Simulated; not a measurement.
# Ba2Ti2O6, r2SCAN +U: a self-consistent calculation at fixed positions

Program: an electronic-structure code (development build), plane waves with its own PAW datasets. The cell matches entry 9014743 of the Crystallography Open Database, at 1.033 times its volume per atom.

## Input

Lengths are in Å, energies in eV and positions fractional. Keys for the starting density, mixing and convergence are left out.

```yaml
crystal:
  lattice:
    - [4.05870464, 4.04731154, 0.0]
    - [4.03595887, -4.04731154, 0.0]
    - [0.01137288, 0.01134256, 4.04730143]
  atoms:
    - { symbol: Ba, position: [0.0, 0.0, 0.0] }
    - { symbol: Ba, position: [0.5, 0.5, 0.0] }
    - { symbol: Ti, position: [0.4872, 0.0, 0.4872] }
    - { symbol: Ti, position: [0.9872, 0.5, 0.4872] }
    - { symbol: O, position: [0.0109, 0.5, 0.0193] }
    - { symbol: O, position: [0.5109, 0.0, 0.0193] }
    - { symbol: O, position: [0.2651, 0.7542, 0.5109] }
    - { symbol: O, position: [0.7651, 0.2542, 0.5109] }
    - { symbol: O, position: [0.2651, 0.2458, 0.5109] }
    - { symbol: O, position: [0.7651, 0.7458, 0.5109] }
kpoints:
  mp_grid: { grid: [3, 3, 5], shift: [0.5, 0.5, 0.5] }
magnetization:
  spin_polarized: true
scf:
  occupations: { method: fermi_dirac, width: 0.1439 }
hamiltonian:
  pseudopotentials: { kind: paw }
  xc: r2scan
  hubbard:
    projectors: all-electron-ortho-atomic
    sites: [{ species: Ti, l: d, u: 4.13, j: 0.68 }]
basis:
  ecutwfc: 500
```

## Result

- Free energy: -20361.7567 eV per cell, -2036.1757 eV per atom (its zero depends on the PAW datasets)
- Energy extrapolated to zero smearing: -20361.7567 eV per cell
- Valence electrons: 80
- k-points at the start of the run: 16
- Spin: collinear, with every site's spin moment under 0.01 μB

Electrons near each atom are the smooth valence density's integral over a sphere (radii in Å: Ba 1.40, Ti 1.40, O 0.95). The spheres may overlap, only waves up to 11 Å⁻¹ are summed, and the values aren't ionic charges.

| Atom | Electrons |
|---|---|
| Ba 1 | 7.42 |
| Ba 2 | 7.42 |
| Ti 3 | 11.61 |
| Ti 4 | 11.61 |
| O 5 | 5.75 |
| O 6 | 5.75 |
| O 7 | 5.75 |
| O 8 | 5.75 |
| O 9 | 5.75 |
| O 10 | 5.75 |

Long-wave Fourier components of the smooth valence density, as its integral over the cell times exp(-iG·r), in electrons:

| h k l | d, Å | Re | Im |
|---|---|---|---|
| 0 0 1 | 4.047 | -16.9 | -1.26 |
| 1 1 0 | 4.047 | -16.9 | -1.26 |
| 1 -1 0 | 4.047 | -16.9 | -1.26 |
| 1 1 1 | 2.866 | 11.1 | 4.42 |
| 1 -1 1 | 2.866 | 11.1 | 4.42 |
| 2 0 0 | 2.866 | 11.1 | 4.42 |
| 1 1 -1 | 2.858 | 11.0 | 0.00 |
| 1 -1 -1 | 2.858 | 11.0 | 0.00 |
| 0 2 0 | 2.858 | 11.0 | 0.00 |
| 2 0 1 | 2.343 | 14.2 | -8.56 |
| 0 2 1 | 2.334 | 14.5 | -2.86 |
| 0 2 -1 | 2.334 | 14.5 | 2.86 |
| 2 0 -1 | 2.334 | 14.5 | -2.86 |
| 0 0 2 | 2.024 | 29.8 | -1.70 |

This state isn't known to be the ground state.
